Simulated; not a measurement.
# Si2Au, PBE with spin-orbit coupling: a self-consistent calculation at fixed positions

Program: an electronic-structure code (development build), plane waves with its own PAW datasets. The cell is a known structure type with other elements put in, at an estimated volume. It was generated, and needn't be a real material.

## Input

Lengths are in Å, energies in eV and positions fractional. Keys for the starting density, mixing and convergence are left out.

```yaml
crystal:
  lattice:
    - [3.715282, 0.0, 0.0]
    - [-1.857641, 3.217528, 0.0]
    - [0.0, 0.0, 4.164902]
  atoms:
    - { symbol: Si, position: [0.3333, 0.6667, 0.5] }
    - { symbol: Si, position: [0.6666, 0.3333, 0.5] }
    - { symbol: Au, position: [0.0, 0.0, 0.0] }
kpoints:
  mp_grid: { grid: [6, 6, 4], shift: [0.0, 0.0, 0.5] }
magnetization:
  noncollinear: true
  spin_orbit: true
scf:
  occupations: { method: methfessel_paxton, width: 0.0439 }
hamiltonian:
  pseudopotentials: { kind: paw_fr }
  xc: pbe
basis:
  ecutwfc: 420
```

## Result

- Free energy: -14456.6612 eV per cell, -4818.8871 eV per atom (its zero depends on the PAW datasets)
- Energy extrapolated to zero smearing: -14456.6611 eV per cell
- Valence electrons: 27
- k-points at the start of the run: 26
- Spin: spinor wavefunctions, with every site's spin moment under 0.01 μB

Electrons near each atom are the smooth valence density's integral over a sphere (radii in Å: Si 1.40, Au 1.40). The spheres may overlap, only waves up to 11 Å⁻¹ are summed, and the values aren't ionic charges.

| Atom | Electrons |
|---|---|
| Si 1 | 3.92 |
| Si 2 | 3.92 |
| Au 3 | 17.78 |

Long-wave Fourier components of the smooth valence density, as its integral over the cell times exp(-iG·r), in electrons:

| h k l | d, Å | Re | Im |
|---|---|---|---|
| 0 0 1 | 4.165 | 10.5 | 0.00 |
| 1 0 0 | 3.217 | 11.1 | 0.00 |
| 1 -1 0 | 3.217 | 11.1 | 0.00 |
| 0 1 0 | 3.217 | 11.1 | 0.00 |
| 1 0 1 | 2.546 | 10.5 | 0.00 |
| 1 0 -1 | 2.546 | 10.5 | 0.00 |
| 1 -1 1 | 2.546 | 10.5 | 0.00 |
| 1 -1 -1 | 2.546 | 10.5 | 0.00 |
| 0 1 1 | 2.546 | 10.5 | 0.00 |
| 0 1 -1 | 2.546 | 10.5 | 0.00 |
| 0 0 2 | 2.083 | 8.05 | 0.00 |
| 2 -1 0 | 1.858 | 5.81 | 0.00 |
| 1 1 0 | 1.858 | 5.81 | 0.00 |
| 1 -2 0 | 1.858 | 5.81 | 0.00 |

This state isn't known to be the ground state.
